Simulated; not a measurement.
# O10V4Ho2, r2SCAN: a self-consistent calculation at fixed positions

Program: an electronic-structure code (development build), plane waves with its own PAW datasets. The cell is a known structure type with other elements put in, then strained and with its atoms displaced. It was generated, and needn't be a real material.

## Input

Lengths are in Å, energies in eV and positions fractional. Keys for the starting density, mixing and convergence are left out.

```yaml
crystal:
  lattice:
    - [-11.80185, -0.010721, -0.022556]
    - [0.007226, -0.02214, 3.796449]
    - [0.008336, 5.276762, 1.867781]
  atoms:
    - { symbol: O, position: [0.875046, 0.952008, 0.095816] }
    - { symbol: O, position: [0.127568, 0.04574, 0.908199] }
    - { symbol: O, position: [0.376349, 0.038296, 0.919637] }
    - { symbol: O, position: [0.628357, 0.945705, 0.094211] }
    - { symbol: V, position: [0.598213, 0.793474, 0.418038] }
    - { symbol: V, position: [0.398691, 0.218006, 0.58042] }
    - { symbol: V, position: [0.103408, 0.199567, 0.579681] }
    - { symbol: V, position: [0.897689, 0.789616, 0.418585] }
    - { symbol: O, position: [0.927556, 0.235464, 0.526031] }
    - { symbol: O, position: [0.07222, 0.762581, 0.473088] }
    - { symbol: O, position: [0.426198, 0.768989, 0.475588] }
    - { symbol: O, position: [0.571894, 0.23177, 0.522613] }
    - { symbol: Ho, position: [0.252837, 0.882028, 0.214938] }
    - { symbol: Ho, position: [0.749007, 0.1048, 0.786578] }
    - { symbol: O, position: [0.750068, 0.730968, 0.571805] }
    - { symbol: O, position: [0.246265, 0.272564, 0.425483] }
kpoints:
  mp_grid: { grid: [2, 5, 4], shift: [0.5, 0.5, 0.0] }
magnetization:
  spin_polarized: false
scf:
  occupations: { method: fermi_dirac }
  lower_state_search: standard
hamiltonian:
  pseudopotentials: { kind: paw }
  xc: r2scan
basis:
  ecutwfc: 500
```

## Result

- Free energy: -40026.4921 eV per cell, -2501.6558 eV per atom (its zero depends on the PAW datasets)
- Energy extrapolated to zero smearing: -40025.9989 eV per cell
- Valence electrons: 154
- k-points at the start of the run: 20
- Spin: not polarised

Electrons near each atom are the smooth valence density's integral over a sphere (radii in Å: O 0.95, V 1.40, Ho 1.40). The spheres may overlap, only waves up to 11 Å⁻¹ are summed, and the values aren't ionic charges.

| Atom | Electrons |
|---|---|
| O 1 | 5.70 |
| O 2 | 5.68 |
| O 3 | 5.66 |
| O 4 | 5.69 |
| V 5 | 13.05 |
| V 6 | 12.84 |
| V 7 | 13.10 |
| V 8 | 13.12 |
| O 9 | 5.72 |
| O 10 | 5.72 |
| O 11 | 5.74 |
| O 12 | 5.73 |
| Ho 13 | 19.18 |
| Ho 14 | 19.15 |
| O 15 | 5.83 |
| O 16 | 5.85 |

Long-wave Fourier components of the smooth valence density, as its integral over the cell times exp(-iG·r), in electrons:

| h k l | d, Å | Re | Im |
|---|---|---|---|
| 1 0 0 | 11.802 | -0.63 | -0.27 |
| 2 0 0 | 5.901 | -20.9 | 0.36 |
| 0 0 1 | 5.288 | -42.9 | -0.93 |
| 1 0 -1 | 4.829 | 18.9 | -0.09 |
| 1 0 1 | 4.822 | -19.3 | 0.50 |
| 2 0 -1 | 3.942 | -21.0 | 0.47 |
| 2 0 1 | 3.934 | -19.2 | 0.15 |
| 3 0 0 | 3.934 | -0.20 | 0.00 |
| 0 1 0 | 3.586 | 52.4 | 1.53 |
| 0 1 1 | 3.560 | 50.1 | 0.92 |
| 1 -1 0 | 3.434 | 6.53 | 1.04 |
| 1 1 0 | 3.429 | -6.54 | 0.56 |
| 1 -1 -1 | 3.412 | -7.84 | -0.99 |
| 1 1 1 | 3.404 | 6.42 | -0.28 |

This state isn't known to be the ground state.
